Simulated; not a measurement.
# RbF3Pb, a composed functional: a self-consistent calculation at fixed positions

Program: an electronic-structure code (development build), plane waves with its own PAW datasets. The cell is a known structure type with other elements put in, at an estimated volume. It was generated, and needn't be a real material.

## Input

Lengths are in Å, energies in eV and positions fractional. Keys for the starting density, mixing and convergence are left out.

```yaml
crystal:
  lattice:
    - [4.742936, 0.0, 0.0]
    - [0.0, 4.742936, 0.0]
    - [0.0, 0.0, 4.742936]
  atoms:
    - { symbol: Rb, position: [0.5, 0.5, 0.5] }
    - { symbol: F, position: [0.5, 0.0, 0.0] }
    - { symbol: F, position: [0.0, 0.5, 0.0] }
    - { symbol: F, position: [0.0, 0.0, 0.5] }
    - { symbol: Pb, position: [0.0, 0.0, 0.0] }
kpoints:
  mp_grid: { grid: [2, 2, 2], shift: [0, 0, 0] }
magnetization:
  spin_polarized: false
scf:
  occupations: { method: fermi_dirac }
hamiltonian:
  pseudopotentials: { kind: paw }
  xc: { exchange: pbe, correlation: pbe, exx: { coeff: 0.293 } }
basis:
  ecutwfc: 420
```

## Result

The hybrid ran on the mesh above. Its free energy and density were then corrected to a 4×4×4 mesh, by adding the change that a PBE run showed between the two meshes.

- Free energy: -17605.7331 eV per cell, -3521.1466 eV per atom (its zero depends on the PAW datasets)
- Valence electrons: 44
- k-points at the start of the run: 4
- Spin: not polarised

Electrons near each atom are the smooth valence density's integral over a sphere (radii in Å: Rb 1.40, F 0.96, Pb 1.40). The spheres may overlap, only waves up to 11 Å⁻¹ are summed, and the values aren't ionic charges.

| Atom | Electrons |
|---|---|
| Rb 1 | 7.43 |
| F 2 | 6.73 |
| F 3 | 6.73 |
| F 4 | 6.73 |
| Pb 5 | 11.85 |

Long-wave Fourier components of the smooth valence density, as its integral over the cell times exp(-iG·r), in electrons:

| h k l | d, Å | Re | Im |
|---|---|---|---|
| 0 0 1 | 4.743 | 10.7 | 0.00 |
| 0 1 0 | 4.743 | 10.7 | 0.00 |
| 1 0 0 | 4.743 | 10.7 | 0.00 |
| 0 1 1 | 3.354 | 7.14 | 0.00 |
| 0 1 -1 | 3.354 | 7.14 | 0.00 |
| 1 0 1 | 3.354 | 7.14 | 0.00 |
| 1 0 -1 | 3.354 | 7.14 | 0.00 |
| 1 1 0 | 3.354 | 7.14 | 0.00 |
| 1 -1 0 | 3.354 | 7.14 | 0.00 |
| 1 1 1 | 2.738 | -12.7 | 0.00 |
| 1 1 -1 | 2.738 | -12.7 | 0.00 |
| 1 -1 1 | 2.738 | -12.7 | 0.00 |
| 1 -1 -1 | 2.738 | -12.7 | 0.00 |
| 0 0 2 | 2.372 | 22.8 | 0.00 |

This state isn't known to be the ground state.
